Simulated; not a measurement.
# Ag2Te4Ga2, r2SCAN: a self-consistent calculation at fixed positions

Program: an electronic-structure code (development build), plane waves with its own PAW datasets. The cell is strained, with displaced atoms. It was generated, and needn't be a real material.

## Input

Lengths are in Å, energies in eV and positions fractional. Keys for the starting density, mixing and convergence are left out.

```yaml
crystal:
  lattice:
    - [-0.02349, 6.465104, 0.000376]
    - [6.408796, -0.02349, 0.011485]
    - [3.181749, 3.22045, -6.037278]
  atoms:
    - { symbol: Ag, position: [0.010272, 0.995571, 0.99731] }
    - { symbol: Ag, position: [0.75302, 0.254117, 0.498945] }
    - { symbol: Te, position: [0.383422, 0.389586, 0.741555] }
    - { symbol: Te, position: [0.610773, 0.127549, 0.242725] }
    - { symbol: Te, position: [0.876643, 0.867848, 0.745595] }
    - { symbol: Te, position: [0.131681, 0.627258, 0.252291] }
    - { symbol: Ga, position: [0.499812, 0.49463, 0.004949] }
    - { symbol: Ga, position: [0.245308, 0.751917, 0.504434] }
kpoints:
  mp_grid: { grid: [3, 3, 3], shift: [0.0, 0.5, 0.0] }
magnetization:
  spin_polarized: false
scf:
  occupations: { method: fermi_dirac }
  lower_state_search: "off"
hamiltonian:
  pseudopotentials: { kind: paw }
  xc: r2scan
basis:
  ecutwfc: 500
```

## Result

- Free energy: -50770.3325 eV per cell, -6346.2916 eV per atom (its zero depends on the PAW datasets)
- Energy extrapolated to zero smearing: -50770.3322 eV per cell
- Valence electrons: 128
- k-points at the start of the run: 14
- Spin: not polarised

Electrons near each atom are the smooth valence density's integral over a sphere (radii in Å: Ag 1.40, Te 1.40, Ga 1.40). The spheres may overlap, only waves up to 11 Å⁻¹ are summed, and the values aren't ionic charges.

| Atom | Electrons |
|---|---|
| Ag 1 | 18.06 |
| Ag 2 | 18.08 |
| Te 3 | 14.16 |
| Te 4 | 14.16 |
| Te 5 | 14.16 |
| Te 6 | 14.16 |
| Ga 7 | 11.90 |
| Ga 8 | 11.91 |

Long-wave Fourier components of the smooth valence density, as the integral over the cell of the density times exp(-iG·r), in electrons:

| h k l | d, Å | Re | Im |
|---|---|---|---|
| 0 0 1 | 6.043 | -0.68 | 0.13 |
| 1 0 0 | 5.701 | 4.37 | 3.40 |
| 1 0 1 | 5.700 | 3.07 | -4.24 |
| 0 1 0 | 5.670 | 3.77 | -3.96 |
| 0 1 1 | 5.654 | 4.72 | 4.44 |
| 1 -1 0 | 4.568 | -0.02 | -3.52 |
| 1 1 1 | 4.535 | -0.03 | 1.40 |
| 1 -1 1 | 3.648 | 46.4 | 42.1 |
| 1 -1 -1 | 3.640 | 47.7 | -44.4 |
| 1 1 0 | 3.632 | 49.2 | 42.7 |
| 1 1 2 | 3.623 | 49.6 | -44.3 |
| 1 0 -1 | 3.419 | 4.32 | -5.72 |
| 1 0 2 | 3.419 | 5.73 | 6.38 |
| 0 1 -1 | 3.416 | 6.54 | 4.37 |

This state isn't known to be the ground state.
